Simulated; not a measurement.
# Pt3Ce3Cu3, r2SCAN: a self-consistent calculation at fixed positions

Program: an electronic-structure code (development build), plane waves with its own PAW datasets. The cell is a known structure type with other elements put in, at an estimated volume. It was generated, and needn't be a real material.

## Input

Lengths are in Å, energies in eV and positions fractional. Keys for the starting density, mixing and convergence are left out.

```yaml
crystal:
  lattice:
    - [7.429606, 0.0, 0.0]
    - [-3.714803, 6.434232, 0.0]
    - [0.0, 0.0, 4.072103]
  atoms:
    - { symbol: Pt, position: [0.0, 0.0, 0.0] }
    - { symbol: Ce, position: [0.41444, 0.0, 0.0] }
    - { symbol: Ce, position: [0.58556, 0.58556, 0.0] }
    - { symbol: Ce, position: [0.0, 0.41444, 0.0] }
    - { symbol: Cu, position: [0.7612, 0.0, 0.5] }
    - { symbol: Cu, position: [0.2388, 0.2388, 0.5] }
    - { symbol: Cu, position: [0.0, 0.7612, 0.5] }
    - { symbol: Pt, position: [0.6667, 0.3333, 0.5] }
    - { symbol: Pt, position: [0.3333, 0.6667, 0.5] }
kpoints:
  mp_grid: { grid: [3, 3, 5], shift: [0.0, 0.0, 0.0] }
magnetization:
  spin_polarized: false
scf:
  occupations: { method: fermi_dirac, width: 0.0272 }
  lower_state_search: standard
hamiltonian:
  pseudopotentials: { kind: paw }
  xc: r2scan
basis:
  ecutwfc: 500
```

## Result

- Free energy: -77278.7812 eV per cell, -8586.5312 eV per atom (its zero depends on the PAW datasets)
- Energy extrapolated to zero smearing: -77278.7591 eV per cell
- Valence electrons: 147
- k-points at the start of the run: 12
- Spin: not polarised

Electrons near each atom are the smooth valence density's integral over a sphere (radii in Å: Pt 1.40, Ce 1.40, Cu 1.40). The spheres may overlap, only waves up to 11 Å⁻¹ are summed, and the values aren't ionic charges.

| Atom | Electrons |
|---|---|
| Pt 1 | 16.99 |
| Ce 2 | 9.25 |
| Ce 3 | 9.24 |
| Ce 4 | 9.25 |
| Cu 5 | 18.37 |
| Cu 6 | 18.37 |
| Cu 7 | 18.37 |
| Pt 8 | 17.00 |
| Pt 9 | 17.00 |

Long-wave Fourier components of the smooth valence density, as its integral over the cell times exp(-iG·r), in electrons:

| h k l | d, Å | Re | Im |
|---|---|---|---|
| 0 1 0 | 6.434 | 13.6 | 0.00 |
| 1 0 0 | 6.434 | 13.6 | 0.00 |
| 1 -1 0 | 6.434 | 13.6 | 0.00 |
| 0 0 1 | 4.072 | -42.2 | 0.00 |
| 1 1 0 | 3.715 | 17.6 | 17.8 |
| 1 -2 0 | 3.715 | 17.6 | 17.8 |
| 2 -1 0 | 3.715 | 17.6 | -17.8 |
| 0 1 1 | 3.441 | 2.93 | 0.00 |
| 0 1 -1 | 3.441 | 2.93 | 0.00 |
| 1 0 1 | 3.441 | 2.93 | 0.00 |
| 1 0 -1 | 3.441 | 2.93 | 0.00 |
| 1 -1 1 | 3.441 | 2.94 | 0.00 |
| 1 -1 -1 | 3.441 | 2.94 | 0.00 |
| 0 2 0 | 3.217 | -4.88 | 0.00 |

This state isn't known to be the ground state.
